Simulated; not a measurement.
# GaHSnBa, r2SCAN: a self-consistent calculation at fixed positions

Program: an electronic-structure code (development build), plane waves with its own PAW datasets. The cell is a slab in vacuum. It was generated, and needn't be a real material.

## Input

Lengths are in Å, energies in eV and positions fractional. Keys for the starting density, mixing and convergence are left out.

```yaml
crystal:
  lattice:
    - [4.594941, 0.0, 0.0]
    - [0.072429, 5.47032, 0.0]
    - [0.0, 0.0, 15.974243]
  atoms:
    - { symbol: Ga, position: [0.250188, 0.58122, 0.044268] }
    - { symbol: H, position: [0.262926, 0.893339, 0.033359] }
    - { symbol: Sn, position: [0.303662, 0.465181, 0.213027] }
    - { symbol: Ba, position: [0.787604, 0.015578, 0.122591] }
kpoints:
  mp_grid: { grid: [4, 4, 1], shift: [0.5, 0.5, 0.0] }
magnetization:
  spin_polarized: false
scf:
  occupations: { method: fermi_dirac, width: 0.1487 }
  lower_state_search: "off"
hamiltonian:
  pseudopotentials: { kind: paw }
  xc: r2scan
basis:
  ecutwfc: 500
```

## Result

- Free energy: -15808.5317 eV per cell, -3952.1329 eV per atom (its zero depends on the PAW datasets)
- Energy extrapolated to zero smearing: -15808.4063 eV per cell
- Valence electrons: 38
- k-points at the start of the run: 8
- Spin: not polarised

Electrons near each atom are the smooth valence density's integral over a sphere (radii in Å: Ga 1.40, H 0.66, Sn 1.40, Ba 1.40). The spheres may overlap, only waves up to 11 Å⁻¹ are summed, and the values aren't ionic charges.

| Atom | Electrons |
|---|---|
| Ga 1 | 11.84 |
| H 2 | 0.65 |
| Sn 3 | 12.11 |
| Ba 4 | 7.31 |

Long-wave Fourier components of the smooth valence density, as the integral over the cell of the density times exp(-iG·r), in electrons:

| h k l | d, Å | Re | Im |
|---|---|---|---|
| 0 0 1 | 15.974 | 23.2 | -23.7 |
| 0 0 2 | 7.987 | 0.01 | -20.8 |
| 0 1 0 | 5.470 | -13.9 | 2.92 |
| 0 0 3 | 5.325 | -3.66 | -5.09 |
| 0 1 1 | 5.175 | -7.96 | 13.7 |
| 0 1 -1 | 5.175 | -5.48 | -4.03 |
| 1 0 0 | 4.595 | -2.29 | -16.4 |
| 0 1 2 | 4.513 | 3.55 | 10.7 |
| 0 1 -2 | 4.513 | 0.64 | 3.38 |
| 1 0 1 | 4.415 | -9.04 | -7.12 |
| 1 0 -1 | 4.415 | 9.19 | -12.2 |
| 0 0 4 | 3.994 | 5.80 | -2.12 |
| 1 0 2 | 3.983 | -2.20 | -0.62 |
| 1 0 -2 | 3.983 | 8.14 | -1.34 |

This state isn't known to be the ground state.
